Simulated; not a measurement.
# ReO6TiSr2, PBE +U: a self-consistent calculation at fixed positions

Program: an electronic-structure code (development build), plane waves with its own PAW datasets. The cell is a known structure type with other elements put in, at an estimated volume. It was generated, and needn't be a real material.

## Input

Lengths are in Å, energies in eV and positions fractional. Keys for the starting density, mixing and convergence are left out.

```yaml
crystal:
  lattice:
    - [0.0, 5.533013, 0.0]
    - [5.533013, 0.0, 0.0]
    - [2.766507, 2.766507, -3.934727]
  atoms:
    - { symbol: Re, position: [0.0, 0.0, 0.0], spin: 2.0 }
    - { symbol: O, position: [0.2466, 0.2466, 0.0], spin: 0.0 }
    - { symbol: O, position: [0.2466, 0.7534, 0.0], spin: 0.0 }
    - { symbol: O, position: [0.7534, 0.7534, 0.0], spin: 0.0 }
    - { symbol: O, position: [0.7534, 0.2466, 0.0], spin: 0.0 }
    - { symbol: Ti, position: [0.5, 0.5, 0.0], spin: 1.0 }
    - { symbol: O, position: [0.2471, 0.2471, 0.5058], spin: 0.0 }
    - { symbol: O, position: [0.7529, 0.7529, 0.4942], spin: 0.0 }
    - { symbol: Sr, position: [0.75, 0.25, 0.5], spin: 0.0 }
    - { symbol: Sr, position: [0.25, 0.75, 0.5], spin: 0.0 }
kpoints:
  mp_grid: { grid: [4, 4, 5], shift: [0.0, 0.0, 0.5] }
magnetization:
  spin_polarized: true
scf:
  occupations: { method: fermi_dirac }
  lower_state_search: full
hamiltonian:
  pseudopotentials: { kind: paw }
  xc: pbe
  hubbard:
    projectors: all-electron-ortho-atomic
    sites:
      - { species: Re, l: d, u_eff: 1.89 }
      - { species: Ti, l: d, u_eff: 3.65 }
    double_counting: amf
basis:
  ecutwfc: 420
```

## Result

- Free energy: -23871.9998 eV per cell, -2387.2000 eV per atom (its zero depends on the PAW datasets)
- Energy extrapolated to zero smearing: -23871.9506 eV per cell
- Valence electrons: 83
- k-points at the start of the run: 42 (the crystal's symmetry wasn't imposed)
- Spin: collinear
- Total spin moment of the cell: about 0.3 μB

Electrons near each atom are the smooth valence density's integral over a sphere (radii in Å: Re 1.40, O 0.95, Ti 1.40, Sr 1.40). The spheres may overlap, only waves up to 11 Å⁻¹ are summed, and the values aren't ionic charges. The spin moments are the program's own, from other spheres that don't overlap.

| Atom | Electrons | Spin moment, μB |
|---|---|---|
| Re 1 | 14.75 | 0.13 |
| O 2 | 5.78 | 0.01 |
| O 3 | 5.78 | 0.01 |
| O 4 | 5.78 | 0.01 |
| O 5 | 5.78 | 0.01 |
| Ti 6 | 11.88 | 0.00 |
| O 7 | 5.77 | 0.01 |
| O 8 | 5.77 | 0.01 |
| Sr 9 | 8.06 | 0.00 |
| Sr 10 | 8.06 | 0.00 |

Long-wave Fourier components of the smooth valence density, as its integral over the cell times exp(-iG·r), in electrons:

| h k l | d, Å | Re | Im |
|---|---|---|---|
| 0 1 1 | 4.526 | 2.46 | 0.00 |
| 1 0 1 | 4.526 | 2.46 | 0.00 |
| 0 1 0 | 4.526 | 2.46 | 0.00 |
| 1 0 0 | 4.526 | 2.46 | 0.00 |
| 0 0 1 | 3.935 | 16.9 | 0.00 |
| 1 -1 0 | 3.912 | 16.9 | 0.00 |
| 1 1 1 | 3.912 | 16.9 | 0.00 |
| 1 1 2 | 2.774 | 14.1 | 0.00 |
| 1 -1 1 | 2.774 | 14.1 | 0.00 |
| 1 -1 -1 | 2.774 | 14.1 | 0.00 |
| 1 1 0 | 2.774 | 14.1 | 0.00 |
| 0 2 1 | 2.767 | 14.0 | 0.00 |
| 2 0 1 | 2.767 | 14.0 | 0.00 |
| 0 1 2 | 2.370 | 0.15 | 0.00 |

This state isn't known to be the ground state.
